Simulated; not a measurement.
# MoCl6K2, PBE with spin-orbit coupling: a self-consistent calculation at fixed positions

Program: an electronic-structure code (development build), plane waves with its own PAW datasets. The cell is strained, with displaced atoms. It was generated, and needn't be a real material.

## Input

Lengths are in Å, energies in eV and positions fractional. Keys for the starting density, mixing and convergence are left out.

```yaml
crystal:
  lattice:
    - [0.008105, 4.84987, 4.856014]
    - [4.853035, 0.019226, 4.844893]
    - [4.835948, 4.821662, 0.036313]
  atoms:
    - { symbol: Mo, position: [0.992947, 0.993509, 0.001835] }
    - { symbol: Cl, position: [0.782776, 0.239006, 0.230024] }
    - { symbol: Cl, position: [0.234357, 0.760805, 0.239423] }
    - { symbol: Cl, position: [0.233993, 0.767913, 0.770356] }
    - { symbol: Cl, position: [0.766313, 0.231379, 0.769057] }
    - { symbol: Cl, position: [0.234102, 0.238214, 0.766951] }
    - { symbol: Cl, position: [0.761663, 0.770724, 0.234164] }
    - { symbol: K, position: [0.240868, 0.244228, 0.257139] }
    - { symbol: K, position: [0.755815, 0.743626, 0.743222] }
kpoints:
  mp_grid: { grid: [3, 3, 3], shift: [0.5, 0.0, 0.5] }
magnetization:
  noncollinear: true
  spin_orbit: true
scf:
  occupations: { method: fermi_dirac }
hamiltonian:
  pseudopotentials: { kind: paw_fr }
  xc: pbe
basis:
  ecutwfc: 420
```

## Result

- Free energy: -14521.3321 eV per cell, -1613.4813 eV per atom (its zero depends on the PAW datasets)
- Energy extrapolated to zero smearing: -14521.1929 eV per cell
- Valence electrons: 74
- k-points at the start of the run: 14
- Spin: spinor wavefunctions, with every site's spin moment under 0.01 μB

Electrons near each atom are the smooth valence density's integral over a sphere (radii in Å: Mo 1.40, Cl 1.28, K 1.40). The spheres may overlap, only waves up to 11 Å⁻¹ are summed, and the values aren't ionic charges.

| Atom | Electrons |
|---|---|
| Mo 1 | 13.19 |
| Cl 2 | 6.31 |
| Cl 3 | 6.30 |
| Cl 4 | 6.35 |
| Cl 5 | 6.35 |
| Cl 6 | 6.29 |
| Cl 7 | 6.36 |
| K 8 | 7.80 |
| K 9 | 7.80 |

Long-wave Fourier components of the smooth valence density, as its integral over the cell times exp(-iG·r), in electrons:

| h k l | d, Å | Re | Im |
|---|---|---|---|
| 1 1 1 | 5.605 | 14.3 | 0.64 |
| 1 0 0 | 5.593 | 16.0 | 0.37 |
| 0 1 0 | 5.575 | 14.6 | 0.38 |
| 0 0 1 | 5.549 | 14.4 | -0.17 |
| 0 1 1 | 4.840 | 8.18 | -0.31 |
| 1 1 0 | 4.832 | 8.02 | -0.15 |
| 1 0 1 | 4.826 | 8.06 | 0.06 |
| 2 1 1 | 3.432 | 11.6 | 0.73 |
| 1 2 1 | 3.429 | 11.7 | 3.32 |
| 1 -1 0 | 3.421 | 11.9 | 0.53 |
| 1 1 2 | 3.414 | 11.7 | 1.77 |
| 1 0 -1 | 3.411 | 11.9 | 1.09 |
| 0 1 -1 | 3.398 | 11.7 | 0.51 |
| 2 2 1 | 2.925 | 6.71 | 1.33 |

A later search on this cell and these settings reached a state 33 meV per atom lower, so the state above isn't the ground state.
